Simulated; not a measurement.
# CdN3O6Rb, PBE: a self-consistent calculation at fixed positions

Program: an electronic-structure code (development build), plane waves with its own PAW datasets. The cell is a slab in vacuum. It was generated, and needn't be a real material.

## Input

Lengths are in Å, energies in eV and positions fractional. Keys for the starting density, mixing and convergence are left out.

```yaml
crystal:
  lattice:
    - [5.283277, 0.0, 0.0]
    - [0.11049, -5.236895, 0.0]
    - [0.0, 0.0, 15.403701]
  atoms:
    - { symbol: Cd, position: [0.042532, 0.031674, 0.223248] }
    - { symbol: "N", position: [0.469337, 0.046971, 0.238347] }
    - { symbol: "N", position: [0.084275, 0.032753, 0.043091] }
    - { symbol: "N", position: [0.03222, 0.449989, 0.250258] }
    - { symbol: O, position: [0.591909, 0.053986, 0.170372] }
    - { symbol: O, position: [0.075657, 0.840207, 0.076424] }
    - { symbol: O, position: [0.836516, 0.588233, 0.245702] }
    - { symbol: O, position: [0.580981, 0.062603, 0.305821] }
    - { symbol: O, position: [0.063822, 0.225391, 0.080851] }
    - { symbol: O, position: [0.261549, 0.587359, 0.24603] }
    - { symbol: Rb, position: [0.560832, 0.544261, 0.062601] }
kpoints:
  mp_grid: { grid: [4, 4, 1], shift: [0.5, 0.5, 0.0] }
magnetization:
  spin_polarized: false
scf:
  occupations: { method: fermi_dirac }
  lower_state_search: "off"
hamiltonian:
  pseudopotentials: { kind: paw }
  xc: pbe
basis:
  ecutwfc: 420
```

## Result

- Free energy: -16068.3092 eV per cell, -1460.7554 eV per atom (its zero depends on the PAW datasets)
- Energy extrapolated to zero smearing: -16068.3089 eV per cell
- Valence electrons: 80
- k-points at the start of the run: 8
- Spin: not polarised

Electrons near each atom are the smooth valence density's integral over a sphere (radii in Å: Cd 1.40, N 1.02, O 0.95, Rb 1.40). The spheres may overlap, only waves up to 11 Å⁻¹ are summed, and the values aren't ionic charges.

| Atom | Electrons |
|---|---|
| Cd 1 | 18.65 |
| N 2 | 6.33 |
| N 3 | 6.89 |
| N 4 | 5.56 |
| O 5 | 6.02 |
| O 6 | 6.26 |
| O 7 | 5.90 |
| O 8 | 6.03 |
| O 9 | 6.17 |
| O 10 | 5.63 |
| Rb 11 | 7.43 |

Long-wave Fourier components of the smooth valence density, as its integral over the cell times exp(-iG·r), in electrons:

| h k l | d, Å | Re | Im |
|---|---|---|---|
| 0 0 1 | 15.404 | 27.8 | -62.1 |
| 0 0 2 | 7.702 | -29.9 | -25.9 |
| 1 0 0 | 5.282 | 17.0 | -5.81 |
| 0 1 0 | 5.237 | 19.3 | -4.01 |
| 0 0 3 | 5.135 | -4.32 | 17.1 |
| 1 0 1 | 4.997 | 5.06 | -17.5 |
| 1 0 -1 | 4.997 | 12.3 | 9.01 |
| 0 1 1 | 4.958 | 1.37 | -17.1 |
| 0 1 -1 | 4.958 | 8.80 | 16.2 |
| 1 0 2 | 4.356 | -10.8 | -9.41 |
| 1 0 -2 | 4.356 | -3.03 | 9.94 |
| 0 1 2 | 4.331 | -12.2 | -4.49 |
| 0 1 -2 | 4.331 | -9.94 | 9.83 |
| 0 0 4 | 3.851 | 25.7 | -6.38 |

This state isn't known to be the ground state.
